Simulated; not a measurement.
# SnZr2Sb3, LDA with spin-orbit coupling: a self-consistent calculation at fixed positions

Program: an electronic-structure code (development build), plane waves with its own PAW datasets. The cell is a known structure type with other elements put in, at an estimated volume, with no exact symmetry. It was generated, and needn't be a real material.

## Input

Lengths are in Å, energies in eV and positions fractional. Keys for the starting density, mixing and convergence are left out.

```yaml
crystal:
  lattice:
    - [4.10989484, -0.05178785, 0.13448166]
    - [-0.05178785, 4.06790751, -0.15287937]
    - [0.29682271, -0.33742984, 8.69376402]
  atoms:
    - { symbol: Sn, position: [0.005912, 0.020285, 0.006363] }
    - { symbol: Zr, position: [0.009716, 0.498298, 0.726839] }
    - { symbol: Zr, position: [0.51728, 0.018025, 0.263606] }
    - { symbol: Sb, position: [0.487782, 0.500306, 0.992712] }
    - { symbol: Sb, position: [0.957801, 0.521052, 0.394242] }
    - { symbol: Sb, position: [0.484475, 0.997652, 0.613996] }
kpoints:
  mp_grid: { grid: [5, 5, 2], shift: [0.0, 0.0, 0.5] }
magnetization:
  noncollinear: true
  spin_orbit: true
scf:
  occupations: { method: fermi_dirac }
hamiltonian:
  pseudopotentials: { kind: paw_fr }
  xc: lda
basis:
  ecutwfc: 420
```

## Result

- Free energy: -33055.7100 eV per cell, -5509.2850 eV per atom (its zero depends on the PAW datasets)
- Energy extrapolated to zero smearing: -33055.6693 eV per cell
- Valence electrons: 83
- k-points at the start of the run: 25
- Spin: spinor wavefunctions, with every site's spin moment under 0.01 μB

Electrons near each atom are the smooth valence density's integral over a sphere (radii in Å: Sn 1.40, Zr 1.40, Sb 1.40). The spheres may overlap, only waves up to 11 Å⁻¹ are summed, and the values aren't ionic charges.

| Atom | Electrons |
|---|---|
| Sn 1 | 12.47 |
| Zr 2 | 10.00 |
| Zr 3 | 9.98 |
| Sb 4 | 13.30 |
| Sb 5 | 13.20 |
| Sb 6 | 13.21 |

Long-wave Fourier components of the smooth valence density, as its integral over the cell times exp(-iG·r), in electrons:

| h k l | d, Å | Re | Im |
|---|---|---|---|
| 0 0 1 | 8.661 | 2.83 | 0.59 |
| 0 0 2 | 4.331 | 9.95 | -0.99 |
| 1 0 0 | 4.102 | -1.06 | 1.00 |
| 0 1 0 | 4.058 | -0.82 | -0.61 |
| 1 0 1 | 3.805 | 2.38 | -1.86 |
| 0 1 -1 | 3.786 | -0.07 | -0.10 |
| 1 0 -1 | 3.617 | -4.84 | -2.94 |
| 0 1 1 | 3.573 | -0.18 | -4.15 |
| 1 0 2 | 3.080 | -3.12 | 12.4 |
| 0 1 -2 | 3.079 | -0.82 | 16.5 |
| 1 -1 0 | 2.917 | -11.4 | -2.26 |
| 0 0 3 | 2.887 | 28.2 | -0.07 |
| 1 0 -2 | 2.885 | 3.44 | -13.4 |
| 0 1 2 | 2.856 | -2.71 | -15.6 |

This state isn't known to be the ground state.
